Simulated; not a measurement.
# RuAl, a composed functional: a self-consistent calculation at fixed positions

Program: an electronic-structure code (development build), plane waves with its own PAW datasets. The cell is strained, with displaced atoms. It was generated, and needn't be a real material.

## Input

Lengths are in Å, energies in eV and positions fractional. Keys for the starting density, mixing and convergence are left out.

```yaml
crystal:
  lattice:
    - [2.968955, 0.030565, -0.011055]
    - [0.030565, 3.007818, 0.012492]
    - [-0.011055, 0.012492, 2.963893]
  atoms:
    - { symbol: Ru, position: [0.521346, 0.515938, 0.486292], spin: 2.0 }
    - { symbol: Al, position: [0.030564, 0.02579, 0.996121] }
kpoints:
  mp_grid: { grid: [4, 4, 4], shift: [0, 0, 0] }
magnetization:
  spin_polarized: true
scf:
  occupations: { method: gaussian, width: 0.0276 }
hamiltonian:
  pseudopotentials: { kind: paw }
  xc:
    exchange: hjs_pbesol
    correlation: pbesol
    exx: { coeff: 0.25, omega: 0.263 }
basis:
  ecutwfc: 420
```

## Result

The hybrid ran on the mesh above. Its free energy and density were then corrected to a 6×6×6 mesh, by adding the change that a PBEsol run showed between the two meshes.

- Free energy: -6365.5536 eV per cell, -3182.7768 eV per atom (its zero depends on the PAW datasets)
- Valence electrons: 19
- k-points at the start of the run: 36
- Spin: collinear
- Total spin moment of the cell: about 0.2 μB

Electrons near each atom are the smooth valence density's integral over a sphere (radii in Å: Ru 1.40, Al 1.40). The spheres may overlap, only waves up to 11 Å⁻¹ are summed, and the values aren't ionic charges. The spin moments are the program's own, from other spheres that don't overlap.

| Atom | Electrons | Spin moment, μB |
|---|---|---|
| Ru 1 | 15.45 | 0.17 |
| Al 2 | 2.68 | -0.01 |

Long-wave Fourier components of the smooth valence density, as its integral over the cell times exp(-iG·r), in electrons:

| h k l | d, Å | Re | Im |
|---|---|---|---|
| 0 1 0 | 3.007 | -9.17 | 0.88 |
| 1 0 0 | 2.968 | -9.03 | 1.18 |
| 0 0 1 | 2.964 | -9.01 | -0.82 |
| 1 1 0 | 2.135 | 6.15 | -1.46 |
| 0 1 1 | 2.120 | 6.20 | -0.08 |
| 1 0 -1 | 2.105 | 5.97 | -1.34 |
| 0 1 -1 | 2.102 | 5.99 | -1.13 |
| 1 -1 0 | 2.091 | 6.07 | -0.21 |
| 1 0 1 | 2.089 | 6.03 | -0.28 |
| 1 1 1 | 1.733 | -4.51 | 0.70 |
| 1 1 -1 | 1.732 | -4.32 | 1.44 |
| 1 -1 -1 | 1.718 | -4.45 | 0.53 |
| 1 -1 1 | 1.700 | -4.37 | -0.22 |
| 0 2 0 | 1.504 | 2.89 | -0.57 |

This state isn't known to be the ground state.
